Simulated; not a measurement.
# Ti2As2Si2, PBE: a self-consistent calculation at fixed positions

Program: an electronic-structure code (development build), plane waves with its own PAW datasets. The cell is a known structure type with other elements put in, at an estimated volume. It was generated, and needn't be a real material.

## Input

Lengths are in Å, energies in eV and positions fractional. Keys for the starting density, mixing and convergence are left out.

```yaml
crystal:
  lattice:
    - [0.0, 4.80058, 0.0]
    - [3.267698, 0.0, 0.0]
    - [1.633849, 2.40029, -5.850395]
  atoms:
    - { symbol: Ti, position: [0.11847, 0.61847, 0.76306] }
    - { symbol: Ti, position: [0.88153, 0.38153, 0.23694] }
    - { symbol: As, position: [0.25672, 0.0, 0.0] }
    - { symbol: As, position: [0.74328, 0.0, 0.0] }
    - { symbol: Si, position: [0.29073, 0.29073, 0.41854] }
    - { symbol: Si, position: [0.70927, 0.70927, 0.58146] }
kpoints:
  mp_grid: { grid: [4, 6, 3], shift: [0.0, 0.0, 0.0] }
magnetization:
  spin_polarized: false
scf:
  occupations: { method: cold, width: 0.0142 }
  lower_state_search: "off"
hamiltonian:
  pseudopotentials: { kind: paw }
  xc: pbe
basis:
  ecutwfc: 420
```

## Result

- Free energy: -15983.0327 eV per cell, -2663.8388 eV per atom (its zero depends on the PAW datasets)
- Energy extrapolated to zero smearing: -15983.0325 eV per cell
- Valence electrons: 62
- k-points at the start of the run: 38
- Spin: not polarised

Electrons near each atom are the smooth valence density's integral over a sphere (radii in Å: Ti 1.40, As 1.40, Si 1.40). The spheres may overlap, only waves up to 11 Å⁻¹ are summed, and the values aren't ionic charges.

| Atom | Electrons |
|---|---|
| Ti 1 | 11.49 |
| Ti 2 | 11.49 |
| As 3 | 14.66 |
| As 4 | 14.66 |
| Si 5 | 3.24 |
| Si 6 | 3.24 |

Long-wave Fourier components of the smooth valence density, as its integral over the cell times exp(-iG·r), in electrons:

| h k l | d, Å | Re | Im |
|---|---|---|---|
| 0 0 1 | 5.850 | 23.3 | 0.00 |
| 1 0 0 | 4.441 | 11.7 | 0.00 |
| 1 0 1 | 4.441 | 11.7 | 0.00 |
| 0 1 0 | 3.147 | 8.88 | 0.00 |
| 0 1 1 | 3.147 | 8.88 | 0.00 |
| 1 0 2 | 3.027 | -8.43 | 0.00 |
| 1 0 -1 | 3.027 | -8.44 | 0.00 |
| 0 0 2 | 2.925 | 6.57 | 0.00 |
| 1 1 1 | 2.701 | -12.7 | 0.00 |
| 1 -1 0 | 2.701 | -12.7 | 0.00 |
| 0 1 2 | 2.505 | 25.9 | 0.00 |
| 0 1 -1 | 2.505 | 25.9 | 0.00 |
| 1 1 0 | 2.453 | -2.57 | 0.00 |
| 1 1 2 | 2.453 | -2.58 | 0.00 |

This state isn't known to be the ground state.
